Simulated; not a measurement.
# Cu4Ge4Lu3, PBE: a self-consistent calculation at fixed positions

Program: an electronic-structure code (development build), plane waves with its own PAW datasets. The cell is a known structure type with other elements put in, then strained and with its atoms displaced. It was generated, and needn't be a real material.

## Input

Lengths are in Å, energies in eV and positions fractional. Keys for the starting density, mixing and convergence are left out.

```yaml
crystal:
  lattice:
    - [-0.03852, -0.011523, 4.177635]
    - [0.114896, -6.359372, 0.018329]
    - [6.608911, 3.065516, -2.161939]
  atoms:
    - { symbol: Cu, position: [0.330401, 0.168746, 0.65824] }
    - { symbol: Cu, position: [0.644271, 0.819309, 0.324721] }
    - { symbol: Cu, position: [0.313093, 0.492575, 0.638121] }
    - { symbol: Cu, position: [0.664829, 0.471749, 0.382339] }
    - { symbol: Ge, position: [0.505175, 0.811043, 0.993111] }
    - { symbol: Ge, position: [0.423122, 0.202514, 0.023637] }
    - { symbol: Ge, position: [0.235919, 0.676886, 0.453197] }
    - { symbol: Ge, position: [0.766552, 0.267863, 0.566469] }
    - { symbol: Lu, position: [0.017163, 0.506304, 0.991854] }
    - { symbol: Lu, position: [0.111687, 0.132855, 0.250199] }
    - { symbol: Lu, position: [0.786133, 0.880993, 0.735957] }
kpoints:
  mp_grid: { grid: [5, 3, 3], shift: [0.0, 0.0, 0.5] }
magnetization:
  spin_polarized: false
scf:
  occupations: { method: fermi_dirac }
  lower_state_search: "off"
hamiltonian:
  pseudopotentials: { kind: paw }
  xc: pbe
basis:
  ecutwfc: 420
```

## Result

- Free energy: -87880.9751 eV per cell, -7989.1796 eV per atom (its zero depends on the PAW datasets)
- Energy extrapolated to zero smearing: -87880.9296 eV per cell
- Valence electrons: 207
- k-points at the start of the run: 23
- Spin: not polarised

Electrons near each atom are the smooth valence density's integral over a sphere (radii in Å: Cu 1.40, Ge 1.40, Lu 1.40). The spheres may overlap, only waves up to 11 Å⁻¹ are summed, and the values aren't ionic charges.

| Atom | Electrons |
|---|---|
| Cu 1 | 19.05 |
| Cu 2 | 18.76 |
| Cu 3 | 19.38 |
| Cu 4 | 19.15 |
| Ge 5 | 13.34 |
| Ge 6 | 13.35 |
| Ge 7 | 13.57 |
| Ge 8 | 13.52 |
| Lu 9 | 22.98 |
| Lu 10 | 23.04 |
| Lu 11 | 23.08 |

Long-wave Fourier components of the smooth valence density, as its integral over the cell times exp(-iG·r), in electrons:

| h k l | d, Å | Re | Im |
|---|---|---|---|
| 0 0 1 | 6.643 | -20.4 | 1.84 |
| 0 1 0 | 5.816 | -8.39 | -5.36 |
| 0 1 -1 | 5.655 | 7.23 | 4.19 |
| 1 0 -1 | 4.007 | 11.6 | -1.37 |
| 1 0 0 | 3.963 | -12.0 | -2.91 |
| 0 1 1 | 3.697 | 8.02 | 3.24 |
| 0 1 -2 | 3.574 | -12.0 | 8.29 |
| 1 1 -1 | 3.501 | 10.1 | 7.49 |
| 1 -1 0 | 3.481 | 20.6 | 17.7 |
| 0 0 2 | 3.321 | 1.23 | -6.83 |
| 0 2 -1 | 3.178 | 21.8 | -5.59 |
| 1 -1 -1 | 3.130 | -12.1 | 2.84 |
| 1 1 0 | 3.102 | -32.8 | 0.50 |
| 1 1 -2 | 3.092 | -20.1 | -1.13 |

This state isn't known to be the ground state.
